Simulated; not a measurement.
# Mn2Ti2O6, a composed functional: a self-consistent calculation at fixed positions

Program: an electronic-structure code (development build), plane waves with its own PAW datasets. The cell is disordered. It was generated, and needn't be a real material.

## Input

Lengths are in Å, energies in eV and positions fractional. Keys for the starting density, mixing and convergence are left out.

```yaml
crystal:
  lattice:
    - [5.793392, 0.502165, -0.150039]
    - [0.552158, 5.645522, 0.647298]
    - [-0.114134, 0.441394, 3.763868]
  atoms:
    - { symbol: Mn, position: [0.92509, 0.822453, 0.229993] }
    - { symbol: Mn, position: [0.761109, 0.158208, 0.609519] }
    - { symbol: Ti, position: [0.309143, 0.421671, 0.304341] }
    - { symbol: Ti, position: [0.616437, 0.639593, 0.738133] }
    - { symbol: O, position: [0.151478, 0.699228, 0.75051] }
    - { symbol: O, position: [0.190159, 0.043998, 0.325755] }
    - { symbol: O, position: [0.320635, 0.957587, 0.828692] }
    - { symbol: O, position: [0.507161, 0.958769, 0.204127] }
    - { symbol: O, position: [0.141173, 0.23211, 0.85479] }
    - { symbol: O, position: [0.901935, 0.438804, 0.223785] }
kpoints:
  mp_grid: { grid: [3, 4, 5], shift: [0.0, 0.0, 0.5] }
magnetization:
  spin_polarized: false
scf:
  occupations: { method: fermi_dirac, width: 0.013 }
  lower_state_search: "off"
hamiltonian:
  pseudopotentials: { kind: paw }
  xc:
    exchange: { pbe: { weight: 1.0, kappa: 0.712, mu: 0.2562 } }
    correlation: { pbe: { weight: 1.0, beta: 0.0388 } }
basis:
  ecutwfc: 420
```

## Result

- Free energy: -16271.3461 eV per cell, -1627.1346 eV per atom (its zero depends on the PAW datasets)
- Energy extrapolated to zero smearing: -16271.3427 eV per cell
- Valence electrons: 90
- k-points at the start of the run: 31
- Spin: not polarised

Electrons near each atom are the smooth valence density's integral over a sphere (radii in Å: Mn 1.40, Ti 1.40, O 0.95). The spheres may overlap, only waves up to 11 Å⁻¹ are summed, and the values aren't ionic charges.

| Atom | Electrons |
|---|---|
| Mn 1 | 14.22 |
| Mn 2 | 14.03 |
| Ti 3 | 10.51 |
| Ti 4 | 10.55 |
| O 5 | 5.45 |
| O 6 | 5.41 |
| O 7 | 5.39 |
| O 8 | 5.41 |
| O 9 | 5.39 |
| O 10 | 5.48 |

Long-wave Fourier components of the smooth valence density, as its integral over the cell times exp(-iG·r), in electrons:

| h k l | d, Å | Re | Im |
|---|---|---|---|
| 1 0 0 | 5.700 | 7.01 | 1.37 |
| 0 1 0 | 5.457 | 7.36 | 2.76 |
| 1 1 0 | 4.391 | 0.36 | 3.19 |
| 0 0 1 | 3.680 | -5.73 | -4.45 |
| 1 -1 0 | 3.608 | 4.23 | 0.60 |
| 0 1 1 | 3.454 | 2.11 | 7.04 |
| 1 0 -1 | 3.226 | 5.98 | 2.37 |
| 1 1 1 | 3.006 | 4.49 | 4.89 |
| 1 0 1 | 2.973 | -2.79 | -16.3 |
| 1 -1 -1 | 2.904 | 9.84 | 3.86 |
| 2 0 0 | 2.850 | -10.6 | 3.01 |
| 0 1 -1 | 2.763 | -3.05 | 7.44 |
| 2 1 0 | 2.756 | -0.32 | 18.1 |
| 0 2 0 | 2.729 | -1.28 | -0.48 |

This state isn't known to be the ground state.
